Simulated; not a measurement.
# NiCr2S4, PBE with spin-orbit coupling: a self-consistent calculation at fixed positions

Program: an electronic-structure code (development build), plane waves with its own PAW datasets. The cell is strained, with displaced atoms. It was generated, and needn't be a real material.

## Input

Lengths are in Å, energies in eV and positions fractional. Keys for the starting density, mixing and convergence are left out.

```yaml
crystal:
  lattice:
    - [0.006757, 3.436457, 0.016852]
    - [5.927156, 0.011735, 0.016591]
    - [-2.873905, 1.685121, -5.62169]
  atoms:
    - { symbol: Ni, position: [0.543553, 0.562993, 0.044247], spin: 2, spin_axis: [-0.43979, 0.25787, -0.86028] }
    - { symbol: Cr, position: [0.31803, 0.744875, 0.510503], spin: 3, spin_axis: [-0.43979, 0.25787, -0.86028] }
    - { symbol: Cr, position: [0.742971, 0.238151, 0.500306], spin: 3, spin_axis: [-0.43979, 0.25787, -0.86028] }
    - { symbol: S, position: [0.881934, 0.464139, 0.223541] }
    - { symbol: S, position: [0.192739, 0.498296, 0.740336] }
    - { symbol: S, position: [0.315113, 0.954278, 0.248348] }
    - { symbol: S, position: [0.695952, 0.069835, 0.755139] }
kpoints:
  mp_grid: { grid: [6, 4, 3], shift: [0.0, 0.5, 0.5] }
magnetization:
  noncollinear: true
  spin_orbit: true
scf:
  occupations: { method: fermi_dirac }
hamiltonian:
  pseudopotentials: { kind: paw_fr }
  xc: pbe
basis:
  ecutwfc: 420
```

## Result

- Free energy: -16206.6769 eV per cell, -2315.2396 eV per atom (its zero depends on the PAW datasets)
- Energy extrapolated to zero smearing: -16206.6145 eV per cell
- Valence electrons: 70
- k-points at the start of the run: 72
- Spin: spinor wavefunctions
- Total spin moment of the cell: about (-4.0, 0.2, -1.1) μB

Electrons near each atom are the smooth valence density's integral over a sphere (radii in Å: Ni 1.38, Cr 1.40, S 1.32). The spheres may overlap, only waves up to 11 Å⁻¹ are summed, and the values aren't ionic charges. The spin moments are the program's own, under a smooth weight round each atom that overlaps its neighbours', so an atom can show some of a neighbour's spin and they needn't add up to the total.

| Atom | Electrons | Spin moment (x, y, z), μB |
|---|---|---|
| Ni 1 | 18.03 | 0.64, -0.03, 0.17 |
| Cr 2 | 13.27 | -2.45, 0.10, -0.64 |
| Cr 3 | 13.62 | -2.22, 0.11, -0.61 |
| S 4 | 5.53 | 0.12, -0.01, 0.03 |
| S 5 | 5.51 | 0.04, 0.00, 0.01 |
| S 6 | 5.50 | 0.09, -0.01, 0.02 |
| S 7 | 5.35 | 0.09, -0.01, 0.02 |

Long-wave Fourier components of the smooth valence density, as the integral over the cell of the density times exp(-iG·r), in electrons:

| h k l | d, Å | Re | Im |
|---|---|---|---|
| 0 0 1 | 5.622 | -7.91 | -3.64 |
| 0 1 0 | 5.270 | -14.9 | 4.55 |
| 0 1 -1 | 5.216 | -18.3 | 2.12 |
| 1 0 0 | 3.295 | -17.1 | 4.01 |
| 1 0 1 | 3.277 | -7.39 | 5.86 |
| 0 1 1 | 3.186 | -10.6 | 8.33 |
| 0 1 -2 | 3.150 | -14.1 | -2.71 |
| 1 1 0 | 2.978 | 26.0 | -10.6 |
| 1 -1 1 | 2.967 | 22.8 | -6.23 |
| 0 2 -1 | 2.963 | 26.0 | -3.65 |
| 0 0 2 | 2.811 | 19.9 | -9.20 |
| 1 -1 0 | 2.640 | -8.59 | 6.39 |
| 0 2 0 | 2.635 | -1.20 | -10.4 |
| 1 1 -1 | 2.634 | 2.60 | -4.32 |

This state isn't known to be the ground state.
